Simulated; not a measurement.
# Cd4Ti4O12, PBE +U: a self-consistent calculation at fixed positions

Program: an electronic-structure code (development build), plane waves with its own PAW datasets. The cell matches entry 1010027 of the Crystallography Open Database, at 0.976 times its volume per atom.

## Input

Lengths are in Å, energies in eV and positions fractional. Keys for the starting density, mixing and convergence are left out.

```yaml
crystal:
  lattice:
    - [9.19879772, 4.64664416, 0.0]
    - [2.34718775, -4.64664416, 0.0]
    - [3.42580498, 1.73049921, 4.3123859]
  atoms:
    - { symbol: Cd, position: [0.342, 0.0, 0.342] }
    - { symbol: Cd, position: [0.842, 0.5, 0.342] }
    - { symbol: Cd, position: [0.158, 0.5, 0.658] }
    - { symbol: Cd, position: [0.658, 0.0, 0.658] }
    - { symbol: Ti, position: [0.156, 0.0, 0.156], spin: 1.0 }
    - { symbol: Ti, position: [0.656, 0.5, 0.156], spin: 1.0 }
    - { symbol: Ti, position: [0.344, 0.5, 0.844], spin: 1.0 }
    - { symbol: Ti, position: [0.844, 0.0, 0.844], spin: 1.0 }
    - { symbol: O, position: [0.255, 0.285, 0.26] }
    - { symbol: O, position: [0.755, 0.785, 0.26] }
    - { symbol: O, position: [0.4, 0.86, 0.97] }
    - { symbol: O, position: [0.9, 0.36, 0.97] }
    - { symbol: O, position: [0.115, 0.855, 0.54] }
    - { symbol: O, position: [0.615, 0.355, 0.54] }
    - { symbol: O, position: [0.245, 0.215, 0.74] }
    - { symbol: O, position: [0.745, 0.715, 0.74] }
    - { symbol: O, position: [0.1, 0.64, 0.03] }
    - { symbol: O, position: [0.6, 0.14, 0.03] }
    - { symbol: O, position: [0.385, 0.645, 0.46] }
    - { symbol: O, position: [0.885, 0.145, 0.46] }
kpoints:
  mp_grid: { grid: [3, 4, 4], shift: [0.0, 0.0, 0.0] }
magnetization:
  spin_polarized: true
scf:
  occupations: { method: fermi_dirac }
hamiltonian:
  pseudopotentials: { kind: paw }
  xc: pbe
  hubbard:
    projectors: all-electron-ortho-atomic
    sites: [{ species: Ti, l: d, u_eff: 7.0 }]
basis:
  ecutwfc: 420
```

## Result

- Free energy: -49801.4994 eV per cell, -2490.0750 eV per atom (its zero depends on the PAW datasets)
- Energy extrapolated to zero smearing: -49801.3483 eV per cell
- Valence electrons: 200
- k-points at the start of the run: 26 (the crystal's symmetry wasn't imposed)
- Spin: collinear
- Total spin moment of the cell: about 0.9 μB

Electrons near each atom are the smooth valence density's integral over a sphere (radii in Å: Cd 1.40, Ti 1.40, O 0.95). The spheres may overlap, only waves up to 11 Å⁻¹ are summed, and the values aren't ionic charges. The spin moments are the program's own, from other spheres that don't overlap.

| Atom | Electrons | Spin moment, μB |
|---|---|---|
| Cd 1 | 19.77 | -0.17 |
| Cd 2 | 19.77 | -0.14 |
| Cd 3 | 19.77 | -0.14 |
| Cd 4 | 19.77 | -0.17 |
| Ti 5 | 10.90 | 0.73 |
| Ti 6 | 10.90 | 0.73 |
| Ti 7 | 10.90 | 0.73 |
| Ti 8 | 10.90 | 0.73 |
| O 9 | 5.75 | -0.21 |
| O 10 | 5.76 | -0.17 |
| O 11 | 5.76 | -0.20 |
| O 12 | 5.76 | -0.16 |
| O 13 | 5.76 | -0.20 |
| O 14 | 5.76 | -0.16 |
| O 15 | 5.76 | -0.17 |
| O 16 | 5.75 | -0.21 |
| O 17 | 5.76 | -0.16 |
| O 18 | 5.76 | -0.20 |
| O 19 | 5.76 | -0.17 |
| O 20 | 5.76 | -0.20 |

Long-wave Fourier components of the smooth valence density, as its integral over the cell times exp(-iG·r), in electrons:

| h k l | d, Å | Re | Im |
|---|---|---|---|
| 2 0 1 | 4.929 | 37.7 | 0.00 |
| 1 1 0 | 4.312 | -16.5 | 0.00 |
| 1 -1 0 | 4.312 | -16.5 | 0.00 |
| 0 0 1 | 4.312 | -16.5 | 0.00 |
| 1 -1 1 | 3.849 | -49.0 | 0.00 |
| 1 1 1 | 3.849 | -49.0 | 0.00 |
| 2 0 0 | 3.849 | -49.0 | 0.00 |
| 3 0 1 | 3.420 | 0.07 | 0.00 |
| 0 1 -1 | 3.321 | -0.02 | 0.00 |
| 0 1 1 | 3.321 | 0.07 | 0.00 |
| 2 1 0 | 3.095 | 0.06 | 0.00 |
| 2 -1 0 | 3.095 | 0.07 | 0.00 |
| 3 1 1 | 2.859 | -45.0 | 0.00 |
| 3 -1 1 | 2.859 | -44.8 | 0.00 |

This state isn't known to be the ground state.
